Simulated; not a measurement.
# Ca2O4H4, a composed functional: a self-consistent calculation at fixed positions

Program: an electronic-structure code (development build), plane waves with its own PAW datasets. The cell is a known structure type with other elements put in, at an estimated volume, with no exact symmetry. It was generated, and needn't be a real material.

## Input

Lengths are in Å, energies in eV and positions fractional. Keys for the starting density, mixing and convergence are left out.

```yaml
crystal:
  lattice:
    - [0.04541337, 6.50147491, -0.047291]
    - [-3.71184578, -0.02622496, 0.00431653]
    - [-0.0058978, -0.037303, 5.04892107]
  atoms:
    - { symbol: Ca, position: [0.99695, 0.998679, 0.004482] }
    - { symbol: Ca, position: [0.500164, 0.502589, 0.998093] }
    - { symbol: O, position: [0.332239, 0.005103, 0.747067] }
    - { symbol: O, position: [0.836386, 0.499844, 0.748658] }
    - { symbol: O, position: [0.167342, 0.497565, 0.257382] }
    - { symbol: O, position: [0.668706, 0.00427, 0.255236] }
    - { symbol: H, position: [0.335738, 0.998162, 0.55146] }
    - { symbol: H, position: [0.829779, 0.497402, 0.549863] }
    - { symbol: H, position: [0.167015, 0.499617, 0.449163] }
    - { symbol: H, position: [0.66569, 0.994749, 0.446866] }
kpoints:
  mp_grid: { grid: [3, 5, 4], shift: [0.0, 0.0, 0.0] }
magnetization:
  spin_polarized: false
scf:
  occupations: { method: fermi_dirac }
  lower_state_search: "off"
hamiltonian:
  pseudopotentials: { kind: paw }
  xc: { exchange: r2scan, correlation: pbesol }
basis:
  ecutwfc: 500
```

## Result

- Free energy: -6003.4091 eV per cell, -600.3409 eV per atom (its zero depends on the PAW datasets)
- Energy extrapolated to zero smearing: -6003.4091 eV per cell
- Valence electrons: 48
- k-points at the start of the run: 31
- Spin: not polarised

Electrons near each atom are the smooth valence density's integral over a sphere (radii in Å: Ca 1.40, O 0.95, H 0.66). The spheres may overlap, only waves up to 11 Å⁻¹ are summed, and the values aren't ionic charges.

| Atom | Electrons |
|---|---|
| Ca 1 | 8.35 |
| Ca 2 | 8.34 |
| O 3 | 5.83 |
| O 4 | 5.82 |
| O 5 | 5.85 |
| O 6 | 5.85 |
| H 7 | 1.00 |
| H 8 | 0.96 |
| H 9 | 1.05 |
| H 10 | 1.05 |

Long-wave Fourier components of the smooth valence density, as its integral over the cell times exp(-iG·r), in electrons:

| h k l | d, Å | Re | Im |
|---|---|---|---|
| 1 0 0 | 6.500 | 0.15 | 0.12 |
| 0 0 1 | 5.048 | 11.9 | -0.13 |
| 1 0 -1 | 4.016 | -0.11 | 0.44 |
| 1 0 1 | 3.959 | 0.10 | 0.05 |
| 0 1 0 | 3.712 | 0.00 | -0.22 |
| 2 0 0 | 3.250 | 1.17 | 0.34 |
| 1 -1 0 | 3.243 | 1.31 | 0.15 |
| 1 1 0 | 3.204 | 1.12 | 0.23 |
| 0 1 1 | 2.994 | -0.02 | -0.08 |
| 0 1 -1 | 2.987 | 0.05 | 0.37 |
| 2 0 -1 | 2.751 | 27.1 | 0.24 |
| 1 -1 -1 | 2.740 | -4.02 | -0.03 |
| 1 -1 1 | 2.717 | 26.9 | -0.10 |
| 2 0 1 | 2.715 | -3.90 | 0.52 |

This state isn't known to be the ground state.
